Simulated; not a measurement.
# NOH3, PBE: a self-consistent calculation at fixed positions

Program: an electronic-structure code (development build), plane waves with its own PAW datasets. The system is an isolated atom, molecule or cluster in a periodic box.

## Input

Lengths are in Å, energies in eV and positions fractional. Keys for the starting density, mixing and convergence are left out.

```yaml
crystal:
  lattice:
    - [11.02074, 0.0, 0.0]
    - [0.0, 10.298423, 0.0]
    - [0.0, 0.0, 11.178084]
  atoms:
    - { symbol: "N", position: [0.523239892, 0.543163373, 0.443687696], spin: 0.5 }
    - { symbol: O, position: [0.571619691, 0.529827828, 0.55671423], spin: 0.5 }
    - { symbol: H, position: [0.539893829, 0.458021539, 0.404723534] }
    - { symbol: H, position: [0.428380309, 0.542298608, 0.46169523] }
    - { symbol: H, position: [0.53893465, 0.456836627, 0.595276466] }
kpoints:
  mp_grid: { grid: [1, 1, 1], shift: [0.0, 0.0, 0.0] }
magnetization:
  spin_polarized: true
scf:
  occupations: { method: fermi_dirac }
hamiltonian:
  pseudopotentials: { kind: paw }
  xc: pbe
basis:
  ecutwfc: 420
total_charge: 1
```

## Result

- Free energy: -988.5987 eV per cell, -197.7197 eV per atom (its zero depends on the PAW datasets)
- Energy extrapolated to zero smearing: -988.5620 eV per cell
- Valence electrons: 13
- k-points at the start of the run: 1
- Spin: collinear
- Total spin moment of the cell: about 1.0 μB

Electrons near each atom are the smooth valence density's integral over a sphere (radii in Å: N 1.02, O 0.95, H 0.66). The spheres may overlap, only waves up to 11 Å⁻¹ are summed, and the values aren't ionic charges. The spin moments are the program's own, from other spheres that don't overlap.

| Atom | Electrons | Spin moment, μB |
|---|---|---|
| N 1 | 5.32 | 0.18 |
| O 2 | 5.91 | 0.09 |
| H 3 | 0.97 | 0.01 |
| H 4 | 0.84 | 0.01 |
| H 5 | 1.08 | 0.03 |

Long-wave Fourier components of the smooth valence density, as its integral over the cell times exp(-iG·r), in electrons:

| h k l | d, Å | Re | Im |
|---|---|---|---|
| 0 0 1 | 11.178 | -11.7 | 0.23 |
| 1 0 0 | 11.021 | -11.9 | 3.29 |
| 0 1 0 | 10.298 | -12.3 | 2.21 |
| 1 0 1 | 7.848 | 10.0 | -3.02 |
| 1 0 -1 | 7.848 | 11.5 | -2.91 |
| 0 1 1 | 7.574 | 11.1 | -2.30 |
| 0 1 -1 | 7.574 | 11.0 | -1.79 |
| 1 1 0 | 7.524 | 10.7 | -5.16 |
| 1 -1 0 | 7.524 | 11.7 | -1.10 |
| 1 1 1 | 6.242 | -9.10 | 4.66 |
| 1 1 -1 | 6.242 | -10.3 | 4.72 |
| 1 -1 1 | 6.242 | -9.80 | 1.16 |
| 1 -1 -1 | 6.242 | -11.3 | 0.73 |
| 0 0 2 | 5.589 | 8.47 | -0.44 |

This state isn't known to be the ground state.
